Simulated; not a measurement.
# Li2LaBi2, PBE: a self-consistent calculation at fixed positions

Program: an electronic-structure code (development build), plane waves with its own PAW datasets. The cell is a crystal's, with a point defect. It was generated, and needn't be a real material.

## Input

Lengths are in Å, energies in eV and positions fractional. Keys for the starting density, mixing and convergence are left out.

```yaml
crystal:
  lattice:
    - [4.731475, -0.059178, 0.036107]
    - [-2.416987, 4.060456, -0.018126]
    - [0.057937, -0.000134, 7.442959]
  atoms:
    - { symbol: Li, position: [0.648926, 0.321883, 0.370901] }
    - { symbol: Li, position: [0.966192, 0.001802, 0.502712] }
    - { symbol: La, position: [0.991239, 0.965494, 0.987821] }
    - { symbol: Bi, position: [0.315186, 0.633256, 0.259255] }
    - { symbol: Bi, position: [0.677265, 0.321816, 0.739115] }
kpoints:
  mp_grid: { grid: [5, 5, 3], shift: [0.0, 0.0, 0.5] }
magnetization:
  spin_polarized: false
scf:
  occupations: { method: fermi_dirac, width: 0.0422 }
  lower_state_search: "off"
hamiltonian:
  pseudopotentials: { kind: paw }
  xc: pbe
basis:
  ecutwfc: 420
```

## Result

- Free energy: -31455.4792 eV per cell, -6291.0958 eV per atom (its zero depends on the PAW datasets)
- Energy extrapolated to zero smearing: -31455.4682 eV per cell
- Valence electrons: 47
- k-points at the start of the run: 38
- Spin: not polarised

Electrons near each atom are the smooth valence density's integral over a sphere (radii in Å: Li 1.40, La 1.40, Bi 1.40). The spheres may overlap, only waves up to 11 Å⁻¹ are summed, and the values aren't ionic charges.

| Atom | Electrons |
|---|---|
| Li 1 | 2.76 |
| Li 2 | 2.49 |
| La 3 | 8.17 |
| Bi 4 | 12.96 |
| Bi 5 | 12.95 |

Long-wave Fourier components of the smooth valence density, as its integral over the cell times exp(-iG·r), in electrons:

| h k l | d, Å | Re | Im |
|---|---|---|---|
| 0 0 1 | 7.442 | 2.81 | -1.17 |
| 1 -1 0 | 4.125 | -3.73 | -1.11 |
| 1 0 0 | 4.035 | -1.96 | 2.28 |
| 0 1 0 | 4.030 | -4.47 | -2.28 |
| 0 0 2 | 3.721 | -12.0 | 2.59 |
| 1 -1 1 | 3.628 | 19.3 | -0.84 |
| 1 -1 -1 | 3.588 | -10.3 | 0.72 |
| 1 0 1 | 3.567 | -11.3 | -0.45 |
| 0 1 1 | 3.544 | 18.0 | 5.74 |
| 0 1 -1 | 3.543 | -9.64 | -0.68 |
| 1 0 -1 | 3.528 | 20.0 | -2.20 |
| 1 -1 2 | 2.781 | 12.7 | -1.07 |
| 1 0 2 | 2.754 | 11.2 | 0.18 |
| 1 -1 -2 | 2.745 | 12.1 | -0.86 |

This state isn't known to be the ground state.
